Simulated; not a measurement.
# In2N2, PBE: a self-consistent calculation at fixed positions

Program: an electronic-structure code (development build), plane waves with its own PAW datasets. The cell is disordered. It was generated, and needn't be a real material.

## Input

Lengths are in Å, energies in eV and positions fractional. Keys for the starting density, mixing and convergence are left out.

```yaml
crystal:
  lattice:
    - [4.177376, -0.042442, 0.293308]
    - [-0.298724, 3.649122, 0.386626]
    - [-0.619399, 0.176861, 3.980514]
  atoms:
    - { symbol: In, position: [0.435741, 0.011774, 0.411863] }
    - { symbol: In, position: [0.95528, 0.459599, 0.586191] }
    - { symbol: "N", position: [0.703626, 0.667841, 0.033586] }
    - { symbol: "N", position: [0.24789, 0.557648, 0.084165] }
kpoints:
  mp_grid: { grid: [4, 5, 5], shift: [0.5, 0.0, 0.0] }
magnetization:
  spin_polarized: false
scf:
  occupations: { method: fermi_dirac }
  lower_state_search: "off"
hamiltonian:
  pseudopotentials: { kind: paw }
  xc: pbe
basis:
  ecutwfc: 420
```

## Result

- Free energy: -11958.4545 eV per cell, -2989.6136 eV per atom (its zero depends on the PAW datasets)
- Energy extrapolated to zero smearing: -11958.4354 eV per cell
- Valence electrons: 36
- k-points at the start of the run: 50
- Spin: not polarised

Electrons near each atom are the smooth valence density's integral over a sphere (radii in Å: In 1.40, N 1.02). The spheres may overlap, only waves up to 11 Å⁻¹ are summed, and the values aren't ionic charges.

| Atom | Electrons |
|---|---|
| In 1 | 11.52 |
| In 2 | 11.53 |
| N 3 | 4.48 |
| N 4 | 4.58 |

Long-wave Fourier components of the smooth valence density, as the integral over the cell of the density times exp(-iG·r), in electrons:

| h k l | d, Å | Re | Im |
|---|---|---|---|
| 1 0 0 | 4.162 | -0.70 | -1.22 |
| 0 0 1 | 3.970 | -8.34 | -2.94 |
| 0 1 0 | 3.625 | -5.14 | 1.79 |
| 1 0 -1 | 2.983 | 2.49 | -6.45 |
| 0 1 1 | 2.909 | -2.49 | 0.22 |
| 1 -1 0 | 2.836 | -11.6 | -1.24 |
| 1 0 1 | 2.774 | -4.46 | 7.87 |
| 1 1 0 | 2.642 | -13.1 | -4.85 |
| 1 -1 -1 | 2.518 | 12.3 | 4.66 |
| 0 1 -1 | 2.493 | -5.18 | 9.76 |
| 1 1 1 | 2.270 | 9.06 | 4.57 |
| 1 -1 1 | 2.142 | 9.64 | 3.15 |
| 1 1 -1 | 2.135 | 5.97 | 3.78 |
| 2 0 0 | 2.081 | 3.54 | 5.00 |

This state isn't known to be the ground state.
